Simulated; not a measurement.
# F8Na2Au2, r2SCAN: a self-consistent calculation at fixed positions

Program: an electronic-structure code (development build), plane waves with its own PAW datasets. The cell is disordered. It was generated, and needn't be a real material.

## Input

Lengths are in Å, energies in eV and positions fractional. Keys for the starting density, mixing and convergence are left out.

```yaml
crystal:
  lattice:
    - [5.822541, 1.501126, 1.551585]
    - [-0.1212, 6.183287, 0.647809]
    - [1.062458, -0.966931, 5.230008]
  atoms:
    - { symbol: F, position: [0.740688, 0.555327, 0.647285] }
    - { symbol: F, position: [0.327111, 0.15504, 0.368072] }
    - { symbol: F, position: [0.674938, 0.87401, 0.009759] }
    - { symbol: F, position: [0.219493, 0.61642, 0.459219] }
    - { symbol: F, position: [0.183542, 0.921768, 0.43717] }
    - { symbol: F, position: [0.666263, 0.638959, 0.314911] }
    - { symbol: F, position: [0.449155, 0.571096, 0.614027] }
    - { symbol: F, position: [0.295935, 0.378793, 0.160549] }
    - { symbol: Na, position: [0.26477, 0.998117, 0.935803] }
    - { symbol: Na, position: [0.742832, 0.030733, 0.43428] }
    - { symbol: Au, position: [0.0548, 0.58098, 0.938769] }
    - { symbol: Au, position: [0.736367, 0.296545, 0.962635] }
kpoints:
  mp_grid: { grid: [4, 3, 4], shift: [0.5, 0.0, 0.0] }
magnetization:
  spin_polarized: false
scf:
  occupations: { method: fermi_dirac, width: 0.1471 }
  lower_state_search: "off"
hamiltonian:
  pseudopotentials: { kind: paw }
  xc: r2scan
basis:
  ecutwfc: 500
```

## Result

- Free energy: -35764.6750 eV per cell, -2980.3896 eV per atom (its zero depends on the PAW datasets)
- Energy extrapolated to zero smearing: -35764.4354 eV per cell
- Valence electrons: 112
- k-points at the start of the run: 24
- Spin: not polarised

Electrons near each atom are the smooth valence density's integral over a sphere (radii in Å: F 0.96, Na 1.40, Au 1.40). The spheres may overlap, only waves up to 11 Å⁻¹ are summed, and the values aren't ionic charges.

| Atom | Electrons |
|---|---|
| F 1 | 6.53 |
| F 2 | 6.52 |
| F 3 | 6.59 |
| F 4 | 6.50 |
| F 5 | 6.50 |
| F 6 | 6.57 |
| F 7 | 6.51 |
| F 8 | 6.57 |
| Na 9 | 8.11 |
| Na 10 | 8.12 |
| Au 11 | 17.43 |
| Au 12 | 17.49 |

Long-wave Fourier components of the smooth valence density, as the integral over the cell of the density times exp(-iG·r), in electrons:

| h k l | d, Å | Re | Im |
|---|---|---|---|
| 0 1 0 | 5.907 | -15.2 | 3.22 |
| 1 0 0 | 5.471 | -1.12 | 2.38 |
| 0 0 1 | 4.917 | 11.9 | -1.87 |
| 1 1 0 | 4.804 | 0.52 | 3.80 |
| 1 0 1 | 4.775 | 5.13 | 15.8 |
| 0 1 -1 | 4.205 | -3.42 | -1.42 |
| 1 1 1 | 3.856 | -3.53 | 11.8 |
| 1 -1 1 | 3.586 | -16.9 | -19.3 |
| 1 -1 0 | 3.518 | -10.9 | -8.33 |
| 0 1 1 | 3.461 | -9.99 | -20.2 |
| 1 1 -1 | 3.129 | -15.3 | -4.62 |
| 1 0 -1 | 3.076 | 15.4 | 1.78 |
| 1 2 0 | 3.007 | -0.73 | -15.7 |
| 2 0 1 | 2.973 | 2.78 | 3.16 |

This state isn't known to be the ground state.
